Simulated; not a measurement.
# Zn2Ga2S4, PBE: a self-consistent calculation at fixed positions

Program: an electronic-structure code (development build), plane waves with its own PAW datasets. The cell is a known structure type with other elements put in, then strained and with its atoms displaced. It was generated, and needn't be a real material.

## Input

Lengths are in Å, energies in eV and positions fractional. Keys for the starting density, mixing and convergence are left out.

```yaml
crystal:
  lattice:
    - [-0.024347, 5.771439, -0.015994]
    - [5.738439, -0.024347, -0.088828]
    - [2.936511, 2.887854, -5.081455]
  atoms:
    - { symbol: Zn, position: [0.00321, 0.991734, 0.996951] }
    - { symbol: Zn, position: [0.75291, 0.249052, 0.505153] }
    - { symbol: Ga, position: [0.51275, 0.503747, 0.996324] }
    - { symbol: Ga, position: [0.247398, 0.756859, 0.496221] }
    - { symbol: S, position: [0.362421, 0.422807, 0.762018] }
    - { symbol: S, position: [0.567611, 0.124753, 0.255955] }
    - { symbol: S, position: [0.880962, 0.822294, 0.746713] }
    - { symbol: S, position: [0.170978, 0.623952, 0.25546] }
kpoints:
  mp_grid: { grid: [4, 4, 4], shift: [0.0, 0.5, 0.5] }
magnetization:
  spin_polarized: false
scf:
  occupations: { method: fermi_dirac }
  lower_state_search: "off"
hamiltonian:
  pseudopotentials: { kind: paw }
  xc: pbe
basis:
  ecutwfc: 420
```

## Result

- Free energy: -17814.2369 eV per cell, -2226.7796 eV per atom (its zero depends on the PAW datasets)
- Energy extrapolated to zero smearing: -17814.1653 eV per cell
- Valence electrons: 74
- k-points at the start of the run: 32
- Spin: not polarised

Electrons near each atom are the smooth valence density's integral over a sphere (radii in Å: Zn 1.40, Ga 1.40, S 1.32). The spheres may overlap, only waves up to 11 Å⁻¹ are summed, and the values aren't ionic charges.

| Atom | Electrons |
|---|---|
| Zn 1 | 11.05 |
| Zn 2 | 11.04 |
| Ga 3 | 12.55 |
| Ga 4 | 12.63 |
| S 5 | 5.42 |
| S 6 | 5.51 |
| S 7 | 5.54 |
| S 8 | 5.44 |

Long-wave Fourier components of the smooth valence density, as its integral over the cell times exp(-iG·r), in electrons:

| h k l | d, Å | Re | Im |
|---|---|---|---|
| 0 1 1 | 5.051 | -3.02 | -2.23 |
| 0 0 1 | 5.027 | -0.08 | 0.52 |
| 1 0 1 | 5.018 | -3.62 | 3.44 |
| 1 0 0 | 4.993 | -1.93 | -2.52 |
| 0 1 0 | 4.917 | -2.21 | 3.40 |
| 1 -1 0 | 4.086 | -0.15 | -1.86 |
| 1 1 1 | 4.051 | -0.08 | 0.09 |
| 1 -1 -1 | 3.199 | 36.5 | -12.0 |
| 1 1 2 | 3.196 | 35.7 | -11.4 |
| 1 -1 1 | 3.143 | 35.8 | 10.3 |
| 1 1 0 | 3.115 | 35.1 | 9.76 |
| 0 1 2 | 2.934 | 0.26 | -0.38 |
| 1 0 2 | 2.905 | 2.00 | 0.82 |
| 1 0 -1 | 2.891 | 0.54 | -0.30 |

This state isn't known to be the ground state.
